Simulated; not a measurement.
# F6I2, PBE with spin-orbit coupling: a self-consistent calculation at fixed positions

Program: an electronic-structure code (development build), plane waves with its own PAW datasets. The cell is a known structure type with other elements put in, then strained and with its atoms displaced. It was generated, and needn't be a real material.

## Input

Lengths are in Å, energies in eV and positions fractional. Keys for the starting density, mixing and convergence are left out.

```yaml
crystal:
  lattice:
    - [6.064946, -0.019871, 0.059325]
    - [-3.049682, 5.289472, -0.012896]
    - [-2.985857, 1.786866, 5.22408]
  atoms:
    - { symbol: F, position: [0.376593, 0.918095, 0.22717] }
    - { symbol: F, position: [0.054422, 0.231842, 0.253329] }
    - { symbol: F, position: [0.796792, 0.609919, 0.213157] }
    - { symbol: F, position: [0.627917, 0.0699, 0.816173] }
    - { symbol: F, position: [0.923194, 0.800274, 0.763838] }
    - { symbol: F, position: [0.186791, 0.367536, 0.80405] }
    - { symbol: I, position: [0.003667, 0.985015, 0.01979] }
    - { symbol: I, position: [0.456768, 0.488538, 0.503026] }
kpoints:
  mp_grid: { grid: [4, 4, 4], shift: [0.0, 0.0, 0.5] }
magnetization:
  noncollinear: true
  spin_orbit: true
scf:
  occupations: { method: fermi_dirac }
hamiltonian:
  pseudopotentials: { kind: paw_fr }
  xc: pbe
basis:
  ecutwfc: 420
```

## Result

- Free energy: -19873.6468 eV per cell, -2484.2058 eV per atom (its zero depends on the PAW datasets)
- Energy extrapolated to zero smearing: -19873.5594 eV per cell
- Valence electrons: 76
- k-points at the start of the run: 32
- Spin: spinor wavefunctions, with every site's spin moment under 0.01 μB

Electrons near each atom are the smooth valence density's integral over a sphere (radii in Å: F 0.96, I 1.40). The spheres may overlap, only waves up to 11 Å⁻¹ are summed, and the values aren't ionic charges.

| Atom | Electrons |
|---|---|
| F 1 | 6.60 |
| F 2 | 6.55 |
| F 3 | 6.63 |
| F 4 | 6.57 |
| F 5 | 6.58 |
| F 6 | 6.63 |
| I 7 | 14.78 |
| I 8 | 14.70 |

Long-wave Fourier components of the smooth valence density, as its integral over the cell times exp(-iG·r), in electrons:

| h k l | d, Å | Re | Im |
|---|---|---|---|
| 0 0 1 | 5.247 | 7.25 | -2.11 |
| 1 0 0 | 5.005 | 7.21 | -2.70 |
| 0 1 0 | 4.996 | 4.50 | -0.30 |
| 1 -1 -1 | 4.980 | 3.25 | -4.55 |
| 1 -1 0 | 4.410 | 25.2 | 2.90 |
| 0 1 1 | 4.398 | 27.4 | 1.44 |
| 1 0 -1 | 4.323 | 25.6 | 5.22 |
| 1 0 1 | 3.179 | 17.7 | 2.46 |
| 0 1 -1 | 3.145 | 19.4 | 1.06 |
| 1 -1 -2 | 3.133 | 25.4 | 4.32 |
| 1 -2 -1 | 3.053 | 0.43 | -2.05 |
| 1 1 0 | 3.035 | 4.33 | 2.87 |
| 2 -1 -1 | 3.032 | 8.11 | 2.69 |
| 1 -1 1 | 2.720 | -5.37 | -1.22 |

A later search on this cell and these settings reached a state 2.6 meV per atom lower, so the state above isn't the ground state.
